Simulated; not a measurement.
# Mo2Pt4Te6, PBE: a self-consistent calculation at fixed positions

Program: an electronic-structure code (development build), plane waves with its own PAW datasets. The cell is a known structure type with other elements put in, then strained and with its atoms displaced. It was generated, and needn't be a real material.

## Input

Lengths are in Å, energies in eV and positions fractional. Keys for the starting density, mixing and convergence are left out.

```yaml
crystal:
  lattice:
    - [3.972937, -0.013844, 0.003231]
    - [-0.036359, 11.013794, 0.013423]
    - [0.005083, 0.008042, 6.419339]
  atoms:
    - { symbol: Mo, position: [0.018213, 0.605461, 0.991537] }
    - { symbol: Mo, position: [0.989367, 0.40421, 0.496204] }
    - { symbol: Pt, position: [0.486524, 0.033271, 0.994627] }
    - { symbol: Pt, position: [0.499726, 0.972109, 0.506395] }
    - { symbol: Pt, position: [0.001759, 0.278421, 0.008457] }
    - { symbol: Pt, position: [0.998219, 0.716287, 0.514843] }
    - { symbol: Te, position: [0.499197, 0.228073, 0.673773] }
    - { symbol: Te, position: [0.518013, 0.775827, 0.189457] }
    - { symbol: Te, position: [0.485785, 0.432346, 0.174431] }
    - { symbol: Te, position: [0.4912, 0.567246, 0.667826] }
    - { symbol: Te, position: [0.998565, 0.13117, 0.347314] }
    - { symbol: Te, position: [0.992126, 0.868307, 0.845873] }
kpoints:
  mp_grid: { grid: [5, 2, 3], shift: [0.5, 0.5, 0.0] }
magnetization:
  spin_polarized: false
scf:
  occupations: { method: fermi_dirac }
  lower_state_search: "off"
hamiltonian:
  pseudopotentials: { kind: paw }
  xc: pbe
basis:
  ecutwfc: 420
```

## Result

- Free energy: -101879.6774 eV per cell, -8489.9731 eV per atom (its zero depends on the PAW datasets)
- Energy extrapolated to zero smearing: -101879.4573 eV per cell
- Valence electrons: 196
- k-points at the start of the run: 15
- Spin: not polarised

Electrons near each atom are the smooth valence density's integral over a sphere (radii in Å: Mo 1.40, Pt 1.40, Te 1.40). The spheres may overlap, only waves up to 11 Å⁻¹ are summed, and the values aren't ionic charges.

| Atom | Electrons |
|---|---|
| Mo 1 | 12.35 |
| Mo 2 | 12.39 |
| Pt 3 | 16.72 |
| Pt 4 | 16.75 |
| Pt 5 | 16.82 |
| Pt 6 | 16.87 |
| Te 7 | 14.01 |
| Te 8 | 14.00 |
| Te 9 | 14.12 |
| Te 10 | 14.15 |
| Te 11 | 14.02 |
| Te 12 | 14.02 |

Long-wave Fourier components of the smooth valence density, as its integral over the cell times exp(-iG·r), in electrons:

| h k l | d, Å | Re | Im |
|---|---|---|---|
| 0 1 0 | 11.014 | 3.23 | -0.09 |
| 0 0 1 | 6.419 | -1.81 | 1.40 |
| 0 1 1 | 5.552 | -3.38 | -4.95 |
| 0 1 -1 | 5.540 | 5.67 | -6.12 |
| 0 2 0 | 5.507 | -2.86 | -1.65 |
| 0 2 1 | 4.185 | 2.95 | 6.21 |
| 0 2 -1 | 4.175 | -5.31 | 4.96 |
| 1 0 0 | 3.973 | -3.34 | -1.40 |
| 1 -1 0 | 3.745 | -12.3 | 0.43 |
| 1 1 0 | 3.729 | -14.8 | 2.23 |
| 0 3 0 | 3.671 | 8.36 | -0.71 |
| 1 0 1 | 3.381 | 1.81 | -1.86 |
| 1 0 -1 | 3.376 | 0.73 | -2.73 |
| 1 -1 1 | 3.236 | 26.1 | 3.03 |

This state isn't known to be the ground state.
